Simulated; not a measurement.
# O4Ag2Ga2, r2SCAN: a self-consistent calculation at fixed positions

Program: an electronic-structure code (development build), plane waves with its own PAW datasets. The cell is strained, with displaced atoms. It was generated, and needn't be a real material.

## Input

Lengths are in Å, energies in eV and positions fractional. Keys for the starting density, mixing and convergence are left out.

```yaml
crystal:
  lattice:
    - [2.896077, 0.10135, 0.017723]
    - [-1.360267, 2.620729, -0.038901]
    - [0.072335, -0.141572, 12.362224]
  atoms:
    - { symbol: O, position: [0.369536, 0.687259, 0.08] }
    - { symbol: O, position: [0.666554, 0.310381, 0.579223] }
    - { symbol: O, position: [0.349609, 0.695203, 0.429527] }
    - { symbol: O, position: [0.642477, 0.334953, 0.927392] }
    - { symbol: Ag, position: [0.33631, 0.733176, 0.248811] }
    - { symbol: Ag, position: [0.61743, 0.294735, 0.757187] }
    - { symbol: Ga, position: [0.956169, 0.007973, 0.003117] }
    - { symbol: Ga, position: [0.953672, 0.005207, 0.507145] }
kpoints:
  mp_grid: { grid: [7, 7, 2], shift: [0.0, 0.5, 0.0] }
magnetization:
  spin_polarized: false
scf:
  occupations: { method: gaussian, width: 0.0488 }
  lower_state_search: "off"
hamiltonian:
  pseudopotentials: { kind: paw }
  xc: r2scan
basis:
  ecutwfc: 500
```

## Result

- Free energy: -25062.5287 eV per cell, -3132.8161 eV per atom (its zero depends on the PAW datasets)
- Energy extrapolated to zero smearing: -25062.5287 eV per cell
- Valence electrons: 88
- k-points at the start of the run: 50
- Spin: not polarised

Electrons near each atom are the smooth valence density's integral over a sphere (radii in Å: O 0.95, Ag 1.40, Ga 1.40). The spheres may overlap, only waves up to 11 Å⁻¹ are summed, and the values aren't ionic charges.

| Atom | Electrons |
|---|---|
| O 1 | 5.82 |
| O 2 | 5.87 |
| O 3 | 5.78 |
| O 4 | 5.82 |
| Ag 5 | 18.06 |
| Ag 6 | 18.06 |
| Ga 7 | 13.19 |
| Ga 8 | 13.52 |

Long-wave Fourier components of the smooth valence density, as the integral over the cell of the density times exp(-iG·r), in electrons:

| h k l | d, Å | Re | Im |
|---|---|---|---|
| 0 0 1 | 12.359 | 0.91 | 0.34 |
| 0 0 2 | 6.179 | 2.30 | -0.87 |
| 0 0 3 | 4.120 | -2.58 | 0.94 |
| 0 0 4 | 3.090 | 37.8 | -3.68 |
| 0 1 0 | 2.666 | 5.81 | -0.01 |
| 0 1 -1 | 2.619 | -29.8 | 1.49 |
| 1 0 0 | 2.617 | -7.98 | 3.03 |
| 0 1 1 | 2.594 | 27.9 | -2.53 |
| 1 0 1 | 2.561 | -24.0 | -1.73 |
| 1 0 -1 | 2.560 | 21.7 | 2.25 |
| 1 -1 0 | 2.472 | -5.55 | 2.06 |
| 0 0 5 | 2.472 | 2.80 | 0.66 |
| 0 1 -2 | 2.469 | 15.7 | 0.56 |
| 1 -1 1 | 2.434 | 23.0 | 3.16 |

This state isn't known to be the ground state.
